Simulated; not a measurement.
# K2Cu2F2S6, PBE: a self-consistent calculation at fixed positions

Program: an electronic-structure code (development build), plane waves with its own PAW datasets. The cell is a known structure type with other elements put in, then strained and with its atoms displaced. It was generated, and needn't be a real material.

## Input

Lengths are in Å, energies in eV and positions fractional. Keys for the starting density, mixing and convergence are left out.

```yaml
crystal:
  lattice:
    - [3.898186, -0.007492, -0.00375]
    - [1.962201, -6.786454, 0.032934]
    - [0.009687, 0.051397, -9.965285]
  atoms:
    - { symbol: K, position: [0.744712, 0.510954, 0.767887] }
    - { symbol: K, position: [0.281724, 0.472265, 0.251966] }
    - { symbol: Cu, position: [0.467668, 0.049949, 0.74388] }
    - { symbol: Cu, position: [0.518642, 0.956346, 0.250247] }
    - { symbol: F, position: [0.973435, 0.009601, 0.997497] }
    - { symbol: F, position: [0.017402, 0.00225, 0.498275] }
    - { symbol: S, position: [0.065886, 0.860607, 0.754] }
    - { symbol: S, position: [0.91784, 0.153145, 0.241895] }
    - { symbol: S, position: [0.395737, 0.254555, 0.955732] }
    - { symbol: S, position: [0.632567, 0.74004, 0.427261] }
    - { symbol: S, position: [0.688407, 0.760889, 0.065652] }
    - { symbol: S, position: [0.388717, 0.217362, 0.559607] }
kpoints:
  mp_grid: { grid: [5, 3, 2], shift: [0.0, 0.5, 0.5] }
magnetization:
  spin_polarized: false
scf:
  occupations: { method: fermi_dirac }
  lower_state_search: "off"
hamiltonian:
  pseudopotentials: { kind: paw }
  xc: pbe
basis:
  ecutwfc: 420
```

## Result

- Free energy: -23348.1502 eV per cell, -1945.6792 eV per atom (its zero depends on the PAW datasets)
- Energy extrapolated to zero smearing: -23347.8629 eV per cell
- Valence electrons: 106
- k-points at the start of the run: 15
- Spin: not polarised

Electrons near each atom are the smooth valence density's integral over a sphere (radii in Å: K 1.40, Cu 1.40, F 0.96, S 1.32). The spheres may overlap, only waves up to 11 Å⁻¹ are summed, and the values aren't ionic charges.

| Atom | Electrons |
|---|---|
| K 1 | 7.86 |
| K 2 | 7.88 |
| Cu 3 | 18.61 |
| Cu 4 | 18.57 |
| F 5 | 6.49 |
| F 6 | 6.49 |
| S 7 | 5.10 |
| S 8 | 5.10 |
| S 9 | 4.92 |
| S 10 | 4.97 |
| S 11 | 4.96 |
| S 12 | 4.99 |

Long-wave Fourier components of the smooth valence density, as its integral over the cell times exp(-iG·r), in electrons:

| h k l | d, Å | Re | Im |
|---|---|---|---|
| 0 0 1 | 9.965 | 0.80 | -1.18 |
| 0 1 0 | 6.782 | 39.3 | -2.13 |
| 0 1 -1 | 5.634 | -9.42 | -0.81 |
| 0 1 1 | 5.580 | 6.06 | 0.11 |
| 0 0 2 | 4.982 | -30.9 | 0.21 |
| 0 1 -2 | 4.035 | -8.78 | 3.42 |
| 0 1 2 | 3.996 | -12.1 | -3.41 |
| 1 1 0 | 3.750 | -23.6 | 0.62 |
| 1 0 0 | 3.743 | -23.4 | 0.80 |
| 1 1 -1 | 3.511 | -0.99 | 1.92 |
| 1 0 1 | 3.509 | 1.48 | 4.14 |
| 1 1 1 | 3.509 | 2.10 | 2.63 |
| 1 0 -1 | 3.498 | 1.33 | 1.85 |
| 0 2 0 | 3.391 | 33.8 | -1.55 |

This state isn't known to be the ground state.
